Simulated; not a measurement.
# Sc2Si4, PBE: a self-consistent calculation at fixed positions

Program: an electronic-structure code (development build), plane waves with its own PAW datasets. The cell is a known structure type with other elements put in, then strained and with its atoms displaced. It was generated, and needn't be a real material.

## Input

Lengths are in Å, energies in eV and positions fractional. Keys for the starting density, mixing and convergence are left out.

```yaml
crystal:
  lattice:
    - [3.738124, -0.014558, -0.052737]
    - [1.895964, -6.932615, 0.019263]
    - [0.05177, 0.024241, -3.69779]
  atoms:
    - { symbol: Sc, position: [0.114288, 0.792341, 0.751868] }
    - { symbol: Sc, position: [0.895446, 0.204372, 0.252291] }
    - { symbol: Si, position: [0.433855, 0.130606, 0.751796] }
    - { symbol: Si, position: [0.572754, 0.857145, 0.239753] }
    - { symbol: Si, position: [0.734371, 0.506661, 0.727742] }
    - { symbol: Si, position: [0.261683, 0.505258, 0.252418] }
kpoints:
  mp_grid: { grid: [5, 3, 5], shift: [0.0, 0.5, 0.0] }
magnetization:
  spin_polarized: false
scf:
  occupations: { method: fermi_dirac, width: 0.0105 }
  lower_state_search: "off"
hamiltonian:
  pseudopotentials: { kind: paw }
  xc: pbe
basis:
  ecutwfc: 420
```

## Result

- Free energy: -6817.5685 eV per cell, -1136.2614 eV per atom (its zero depends on the PAW datasets)
- Energy extrapolated to zero smearing: -6817.5681 eV per cell
- Valence electrons: 38
- k-points at the start of the run: 38
- Spin: not polarised

Electrons near each atom are the smooth valence density's integral over a sphere (radii in Å: Sc 1.40, Si 1.40). The spheres may overlap, only waves up to 11 Å⁻¹ are summed, and the values aren't ionic charges.

| Atom | Electrons |
|---|---|
| Sc 1 | 9.94 |
| Sc 2 | 9.85 |
| Si 3 | 3.39 |
| Si 4 | 3.41 |
| Si 5 | 3.43 |
| Si 6 | 3.42 |

Long-wave Fourier components of the smooth valence density, as its integral over the cell times exp(-iG·r), in electrons:

| h k l | d, Å | Re | Im |
|---|---|---|---|
| 0 1 0 | 6.925 | 3.14 | 0.45 |
| 0 0 1 | 3.696 | -0.16 | 0.01 |
| 1 1 0 | 3.615 | 9.37 | -0.29 |
| 1 0 0 | 3.601 | 8.06 | -0.31 |
| 0 2 0 | 3.462 | -9.62 | -0.51 |
| 0 1 -1 | 3.279 | 11.4 | 0.27 |
| 0 1 1 | 3.243 | -10.8 | 0.18 |
| 1 2 0 | 2.916 | -4.79 | 0.03 |
| 1 -1 0 | 2.893 | -5.31 | 0.23 |
| 1 0 1 | 2.620 | 6.30 | -0.40 |
| 1 1 1 | 2.616 | -5.67 | 0.25 |
| 1 1 -1 | 2.554 | 5.43 | 0.05 |
| 0 2 -1 | 2.544 | 4.39 | 0.15 |
| 1 0 -1 | 2.541 | -6.25 | 0.08 |

This state isn't known to be the ground state.
